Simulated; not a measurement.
# Tl8Rh4, r2SCAN: a self-consistent calculation at fixed positions

Program: an electronic-structure code (development build), plane waves with its own PAW datasets. The cell is a known structure type with other elements put in, at an estimated volume. It was generated, and needn't be a real material.

## Input

Lengths are in Å, energies in eV and positions fractional. Keys for the starting density, mixing and convergence are left out.

```yaml
crystal:
  lattice:
    - [6.892389, 0.0, 0.0]
    - [0.0, 6.766705, 0.0]
    - [-3.226417, 0.0, 6.136305]
  atoms:
    - { symbol: Tl, position: [0.354, 0.359, 0.168] }
    - { symbol: Tl, position: [0.646, 0.859, 0.332] }
    - { symbol: Tl, position: [0.646, 0.641, 0.832] }
    - { symbol: Tl, position: [0.354, 0.141, 0.668] }
    - { symbol: Tl, position: [0.162, 0.638, 0.368] }
    - { symbol: Tl, position: [0.838, 0.138, 0.132] }
    - { symbol: Tl, position: [0.838, 0.362, 0.632] }
    - { symbol: Tl, position: [0.162, 0.862, 0.868] }
    - { symbol: Rh, position: [0.27, 0.0, 0.28] }
    - { symbol: Rh, position: [0.73, 0.5, 0.22] }
    - { symbol: Rh, position: [0.73, 0.0, 0.72] }
    - { symbol: Rh, position: [0.27, 0.5, 0.78] }
kpoints:
  mp_grid: { grid: [3, 3, 3], shift: [0.0, 0.0, 0.0] }
magnetization:
  spin_polarized: false
scf:
  occupations: { method: methfessel_paxton, width: 0.0306 }
  lower_state_search: "off"
hamiltonian:
  pseudopotentials: { kind: paw }
  xc: r2scan
basis:
  ecutwfc: 500
```

## Result

- Free energy: -117327.4403 eV per cell, -9777.2867 eV per atom (its zero depends on the PAW datasets)
- Energy extrapolated to zero smearing: -117327.4399 eV per cell
- Valence electrons: 172
- k-points at the start of the run: 10
- Spin: not polarised

Electrons near each atom are the smooth valence density's integral over a sphere (radii in Å: Tl 1.40, Rh 1.40). The spheres may overlap, only waves up to 11 Å⁻¹ are summed, and the values aren't ionic charges.

| Atom | Electrons |
|---|---|
| Tl 1 | 11.41 |
| Tl 2 | 11.41 |
| Tl 3 | 11.41 |
| Tl 4 | 11.41 |
| Tl 5 | 11.34 |
| Tl 6 | 11.34 |
| Tl 7 | 11.34 |
| Tl 8 | 11.34 |
| Rh 9 | 16.33 |
| Rh 10 | 16.33 |
| Rh 11 | 16.33 |
| Rh 12 | 16.33 |

Long-wave Fourier components of the smooth valence density, as its integral over the cell times exp(-iG·r), in electrons:

| h k l | d, Å | Re | Im |
|---|---|---|---|
| 1 0 0 | 6.101 | -11.2 | 0.00 |
| 0 1 1 | 4.546 | -5.57 | 0.00 |
| 0 1 -1 | 4.546 | -5.57 | 0.00 |
| 1 1 0 | 4.531 | 1.28 | 0.00 |
| 1 -1 0 | 4.531 | -1.28 | 0.00 |
| 1 1 -1 | 4.454 | 38.8 | 0.00 |
| 1 -1 -1 | 4.454 | 38.8 | 0.00 |
| 1 0 -2 | 3.463 | -8.71 | 0.00 |
| 0 2 0 | 3.383 | 35.9 | 0.00 |
| 1 1 1 | 3.160 | -5.91 | 0.00 |
| 1 -1 1 | 3.160 | -5.91 | 0.00 |
| 1 1 -2 | 3.083 | 7.23 | 0.00 |
| 1 -1 -2 | 3.083 | -7.23 | 0.00 |
| 2 1 -1 | 3.069 | -3.12 | 0.00 |

This state isn't known to be the ground state.
